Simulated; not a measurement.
# NaSm, a composed functional: a self-consistent calculation at fixed positions

Program: an electronic-structure code (development build), plane waves with its own PAW datasets. The cell is a known structure type with other elements put in, then strained and with its atoms displaced. It was generated, and needn't be a real material.

## Input

Lengths are in Å, energies in eV and positions fractional. Keys for the starting density, mixing and convergence are left out.

```yaml
crystal:
  lattice:
    - [3.761967, 0.021912, 0.123354]
    - [0.021912, 3.899302, -0.098641]
    - [0.123354, -0.098641, 3.763217]
  atoms:
    - { symbol: Na, position: [0.50498, 0.498633, 0.49649] }
    - { symbol: Sm, position: [0.012461, 0.013546, 0.002581] }
kpoints:
  mp_grid: { grid: [5, 5, 5], shift: [0.5, 0.0, 0.0] }
magnetization:
  spin_polarized: false
scf:
  occupations: { method: fermi_dirac }
  lower_state_search: standard
hamiltonian:
  pseudopotentials: { kind: paw }
  xc: { exchange: r2scan, correlation: pbesol }
basis:
  ecutwfc: 500
```

## Result

- Free energy: -9753.4407 eV per cell, -4876.7203 eV per atom (its zero depends on the PAW datasets)
- Energy extrapolated to zero smearing: -9753.3754 eV per cell
- Valence electrons: 25
- k-points at the start of the run: 63
- Spin: not polarised

Electrons near each atom are the smooth valence density's integral over a sphere (radii in Å: Na 1.40, Sm 1.40). The spheres may overlap, only waves up to 11 Å⁻¹ are summed, and the values aren't ionic charges.

| Atom | Electrons |
|---|---|
| Na 1 | 8.51 |
| Sm 2 | 13.74 |

Long-wave Fourier components of the smooth valence density, as its integral over the cell times exp(-iG·r), in electrons:

| h k l | d, Å | Re | Im |
|---|---|---|---|
| 0 1 0 | 3.895 | 3.31 | -0.96 |
| 1 0 0 | 3.756 | 3.11 | -0.58 |
| 0 0 1 | 3.753 | 3.14 | -0.33 |
| 0 1 -1 | 2.776 | 14.4 | -0.64 |
| 1 0 1 | 2.747 | 14.3 | -0.81 |
| 1 1 0 | 2.723 | 14.1 | -1.43 |
| 1 -1 0 | 2.685 | 14.1 | -0.20 |
| 0 1 1 | 2.635 | 13.9 | -0.59 |
| 1 0 -1 | 2.571 | 13.6 | -0.79 |
| 1 -1 1 | 2.275 | 0.69 | 0.04 |
| 1 1 1 | 2.216 | 0.42 | -1.11 |
| 1 1 -1 | 2.192 | 0.40 | -0.64 |
| 1 -1 -1 | 2.103 | 0.21 | 0.47 |
| 0 2 0 | 1.948 | 10.1 | -0.76 |

This state isn't known to be the ground state.
